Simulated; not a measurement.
# Ba2Zn2P2F2, PBE: a self-consistent calculation at fixed positions

Program: an electronic-structure code (development build), plane waves with its own PAW datasets. The cell is strained, with displaced atoms. It was generated, and needn't be a real material.

## Input

Lengths are in Å, energies in eV and positions fractional. Keys for the starting density, mixing and convergence are left out.

```yaml
crystal:
  lattice:
    - [4.247104, 0.005382, -0.012047]
    - [0.005382, 4.143852, 0.081007]
    - [-0.027411, 0.184326, 9.181351]
  atoms:
    - { symbol: Ba, position: [0.260967, 0.249883, 0.337891] }
    - { symbol: Ba, position: [0.754061, 0.735798, 0.669231] }
    - { symbol: Zn, position: [0.244116, 0.758495, 0.995431] }
    - { symbol: Zn, position: [0.741863, 0.256056, 0.994958] }
    - { symbol: P, position: [0.753191, 0.736089, 0.155574] }
    - { symbol: P, position: [0.246244, 0.251137, 0.855589] }
    - { symbol: F, position: [0.240523, 0.758915, 0.501782] }
    - { symbol: F, position: [0.750303, 0.244508, 0.508187] }
kpoints:
  mp_grid: { grid: [4, 4, 2], shift: [0.0, 0.0, 0.5] }
magnetization:
  spin_polarized: false
scf:
  occupations: { method: fermi_dirac }
  lower_state_search: "off"
hamiltonian:
  pseudopotentials: { kind: paw }
  xc: pbe
basis:
  ecutwfc: 420
```

## Result

- Free energy: -21674.6459 eV per cell, -2709.3307 eV per atom (its zero depends on the PAW datasets)
- Energy extrapolated to zero smearing: -21674.6360 eV per cell
- Valence electrons: 68
- k-points at the start of the run: 16
- Spin: not polarised

Electrons near each atom are the smooth valence density's integral over a sphere (radii in Å: Ba 1.40, Zn 1.40, P 1.39, F 0.96). The spheres may overlap, only waves up to 11 Å⁻¹ are summed, and the values aren't ionic charges.

| Atom | Electrons |
|---|---|
| Ba 1 | 7.40 |
| Ba 2 | 7.42 |
| Zn 3 | 11.34 |
| Zn 4 | 11.32 |
| P 5 | 4.54 |
| P 6 | 4.63 |
| F 7 | 6.73 |
| F 8 | 6.72 |

Long-wave Fourier components of the smooth valence density, as its integral over the cell times exp(-iG·r), in electrons:

| h k l | d, Å | Re | Im |
|---|---|---|---|
| 0 0 1 | 9.176 | 5.73 | 1.11 |
| 0 0 2 | 4.588 | 24.8 | 0.80 |
| 1 0 0 | 4.247 | 0.15 | 0.02 |
| 0 1 0 | 4.141 | -0.08 | -0.05 |
| 1 0 -1 | 3.863 | 3.99 | -0.39 |
| 1 0 1 | 3.846 | -4.61 | 0.43 |
| 0 1 1 | 3.832 | -4.07 | -0.14 |
| 0 1 -1 | 3.720 | 3.25 | 0.21 |
| 0 1 2 | 3.137 | 10.8 | -0.11 |
| 1 0 -2 | 3.126 | -10.4 | -0.26 |
| 1 0 2 | 3.107 | 10.8 | -0.88 |
| 0 0 3 | 3.059 | 9.38 | 2.48 |
| 0 1 -2 | 3.015 | -8.24 | -0.86 |
| 1 1 0 | 2.969 | 17.4 | 0.03 |

This state isn't known to be the ground state.
